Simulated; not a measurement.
# HoSi2Mn2, PBE: a self-consistent calculation at fixed positions

Program: an electronic-structure code (development build), plane waves with its own PAW datasets. The cell matches entry 1538701 of the Crystallography Open Database, at 1.046 times its volume per atom.

## Input

Lengths are in Å, energies in eV and positions fractional. Keys for the starting density, mixing and convergence are left out.

```yaml
crystal:
  lattice:
    - [0.0, 3.9676, 0.0]
    - [3.9676, 0.0, 0.0]
    - [1.9838, 1.9838, -5.290134]
  atoms:
    - { symbol: Ho, position: [0.0, 0.0, 0.0] }
    - { symbol: Si, position: [0.372, 0.372, 0.256] }
    - { symbol: Si, position: [0.628, 0.628, 0.744] }
    - { symbol: Mn, position: [0.75, 0.25, 0.5] }
    - { symbol: Mn, position: [0.25, 0.75, 0.5] }
kpoints:
  mp_grid: { grid: [5, 5, 4], shift: [0.5, 0.5, 0.5] }
magnetization:
  spin_polarized: false
scf:
  occupations: { method: fermi_dirac }
  lower_state_search: "off"
hamiltonian:
  pseudopotentials: { kind: paw }
  xc: pbe
basis:
  ecutwfc: 420
```

## Result

- Free energy: -20388.4301 eV per cell, -4077.6860 eV per atom (its zero depends on the PAW datasets)
- Energy extrapolated to zero smearing: -20387.9829 eV per cell
- Valence electrons: 59
- k-points at the start of the run: 30
- Spin: not polarised

Electrons near each atom are the smooth valence density's integral over a sphere (radii in Å: Ho 1.40, Si 1.40, Mn 1.40). The spheres may overlap, only waves up to 11 Å⁻¹ are summed, and the values aren't ionic charges.

| Atom | Electrons |
|---|---|
| Ho 1 | 18.91 |
| Si 2 | 3.69 |
| Si 3 | 3.69 |
| Mn 4 | 14.79 |
| Mn 5 | 14.79 |

Long-wave Fourier components of the smooth valence density, as its integral over the cell times exp(-iG·r), in electrons:

| h k l | d, Å | Re | Im |
|---|---|---|---|
| 0 0 1 | 5.290 | -8.89 | 0.00 |
| 0 1 0 | 3.715 | 13.0 | 0.00 |
| 0 1 1 | 3.715 | 13.0 | 0.00 |
| 1 0 0 | 3.715 | 13.0 | 0.00 |
| 1 0 1 | 3.715 | 13.0 | 0.00 |
| 1 1 1 | 2.805 | -5.23 | 0.00 |
| 1 -1 0 | 2.805 | -5.23 | 0.00 |
| 0 0 2 | 2.645 | 29.9 | 0.00 |
| 0 1 2 | 2.636 | 13.4 | 0.00 |
| 0 1 -1 | 2.636 | 13.4 | 0.00 |
| 1 0 2 | 2.636 | 13.4 | 0.00 |
| 1 0 -1 | 2.636 | 13.4 | 0.00 |
| 1 1 0 | 2.478 | 29.7 | 0.00 |
| 1 1 2 | 2.478 | 29.7 | 0.00 |

This state isn't known to be the ground state.
